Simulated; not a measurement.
# Ca3SnC, r2SCAN: a self-consistent calculation at fixed positions

Program: an electronic-structure code (development build), plane waves with its own PAW datasets. The cell is a known structure type with other elements put in, then strained and with its atoms displaced. It was generated, and needn't be a real material.

## Input

Lengths are in Å, energies in eV and positions fractional. Keys for the starting density, mixing and convergence are left out.

```yaml
crystal:
  lattice:
    - [4.937501, -0.091387, 0.253138]
    - [-0.091387, 4.983563, 0.072169]
    - [0.253138, 0.072169, 4.6693]
  atoms:
    - { symbol: Ca, position: [0.936873, 0.455033, 0.486402] }
    - { symbol: Ca, position: [0.492749, 0.971155, 0.482295] }
    - { symbol: Ca, position: [0.540172, 0.518392, 0.980038] }
    - { symbol: Sn, position: [0.011721, 0.025045, 0.024885] }
    - { symbol: C, position: [0.453264, 0.447198, 0.496523] }
kpoints:
  mp_grid: { grid: [4, 4, 4], shift: [0.0, 0.5, 0.5] }
magnetization:
  spin_polarized: false
scf:
  occupations: { method: fermi_dirac }
  lower_state_search: "off"
hamiltonian:
  pseudopotentials: { kind: paw }
  xc: r2scan
basis:
  ecutwfc: 500
```

## Result

- Free energy: -11755.3484 eV per cell, -2351.0697 eV per atom (its zero depends on the PAW datasets)
- Energy extrapolated to zero smearing: -11755.2774 eV per cell
- Valence electrons: 48
- k-points at the start of the run: 32
- Spin: not polarised

Electrons near each atom are the smooth valence density's integral over a sphere (radii in Å: Ca 1.40, Sn 1.40, C 1.06). The spheres may overlap, only waves up to 11 Å⁻¹ are summed, and the values aren't ionic charges.

| Atom | Electrons |
|---|---|
| Ca 1 | 8.61 |
| Ca 2 | 8.57 |
| Ca 3 | 8.63 |
| Sn 4 | 12.31 |
| C 5 | 3.60 |

Long-wave Fourier components of the smooth valence density, as its integral over the cell times exp(-iG·r), in electrons:

| h k l | d, Å | Re | Im |
|---|---|---|---|
| 0 1 0 | 4.979 | 0.33 | -2.85 |
| 1 0 0 | 4.914 | -0.19 | 2.65 |
| 0 0 1 | 4.648 | -0.09 | -2.35 |
| 1 0 1 | 3.571 | 6.32 | -2.39 |
| 1 -1 0 | 3.568 | 5.94 | -0.08 |
| 0 1 1 | 3.455 | 5.03 | -1.45 |
| 1 1 0 | 3.431 | 6.19 | -7.90 |
| 0 1 -1 | 3.343 | 5.63 | 3.07 |
| 1 0 -1 | 3.211 | 6.00 | 1.43 |
| 1 -1 1 | 2.906 | 21.8 | 0.36 |
| 1 1 1 | 2.897 | 19.8 | -0.10 |
| 1 -1 -1 | 2.760 | 20.4 | -0.54 |
| 1 1 -1 | 2.641 | 19.1 | -0.67 |
| 0 2 0 | 2.490 | 20.8 | 2.18 |

This state isn't known to be the ground state.
